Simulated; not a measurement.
# Cu2Al2O4, r2SCAN +U: a self-consistent calculation at fixed positions

Program: an electronic-structure code (development build), plane waves with its own PAW datasets. The cell matches entry 1531583 of the Crystallography Open Database, at 1.019 times its volume per atom.

## Input

Lengths are in Å, energies in eV and positions fractional. Keys for the starting density, mixing and convergence are left out.

```yaml
crystal:
  lattice:
    - [2.83674784, 0.0, 0.0]
    - [-1.41837392, 2.4567001, 0.0]
    - [0.0, 0.0, 11.34367056]
  atoms:
    - { symbol: Cu, position: [0.3333, 0.6667, 0.25] }
    - { symbol: Cu, position: [0.6666, 0.3333, 0.75] }
    - { symbol: Al, position: [0.0, 0.0, 0.0] }
    - { symbol: Al, position: [0.0, 0.0, 0.5] }
    - { symbol: O, position: [0.3333, 0.6667, 0.0843] }
    - { symbol: O, position: [0.6666, 0.3333, 0.5843] }
    - { symbol: O, position: [0.3333, 0.6667, 0.4157] }
    - { symbol: O, position: [0.6667, 0.3334, 0.9157] }
kpoints:
  mp_grid: { grid: [7, 7, 2], shift: [0.0, 0.0, 0.5] }
magnetization:
  spin_polarized: false
scf:
  occupations: { method: fermi_dirac }
hamiltonian:
  pseudopotentials: { kind: paw }
  xc: r2scan
  hubbard:
    projectors: all-electron-ortho-atomic
    sites: [{ species: Cu, l: d, u: 3.49, j: 0.54 }]
basis:
  ecutwfc: 500
```

## Result

- Free energy: -16624.7481 eV per cell, -2078.0935 eV per atom (its zero depends on the PAW datasets)
- Energy extrapolated to zero smearing: -16624.7481 eV per cell
- Valence electrons: 68
- k-points at the start of the run: 49
- Spin: not polarised

Electrons near each atom are the smooth valence density's integral over a sphere (radii in Å: Cu 1.40, Al 1.40, O 0.95). The spheres may overlap, only waves up to 11 Å⁻¹ are summed, and the values aren't ionic charges.

| Atom | Electrons |
|---|---|
| Cu 1 | 18.87 |
| Cu 2 | 18.87 |
| Al 3 | 4.02 |
| Al 4 | 4.02 |
| O 5 | 5.90 |
| O 6 | 5.90 |
| O 7 | 5.90 |
| O 8 | 5.90 |

Eigenvalues of the Hubbard occupation matrices (for one spin):

- Cu 1 3d: 0.88 0.99 0.99 1.00 1.00
- Cu 2 3d: 0.88 0.99 0.99 1.00 1.00

Long-wave Fourier components of the smooth valence density, as its integral over the cell times exp(-iG·r), in electrons:

| h k l | d, Å | Re | Im |
|---|---|---|---|
| 0 0 2 | 5.672 | -20.3 | 0.00 |
| 0 0 4 | 2.836 | 20.2 | 0.00 |
| 0 1 0 | 2.457 | -20.7 | 0.00 |
| 1 0 0 | 2.457 | -20.7 | -0.01 |
| 1 -1 0 | 2.457 | -20.7 | -0.01 |
| 0 1 1 | 2.401 | 29.1 | 0.00 |
| 0 1 -1 | 2.401 | -29.1 | 0.00 |
| 1 0 1 | 2.401 | -29.1 | -0.01 |
| 1 0 -1 | 2.401 | 29.1 | 0.01 |
| 1 -1 1 | 2.401 | 29.1 | 0.01 |
| 1 -1 -1 | 2.401 | -29.1 | -0.01 |
| 0 1 2 | 2.254 | 8.98 | 0.00 |
| 0 1 -2 | 2.254 | 8.99 | 0.00 |
| 1 0 2 | 2.254 | 8.99 | 0.01 |

This state isn't known to be the ground state.
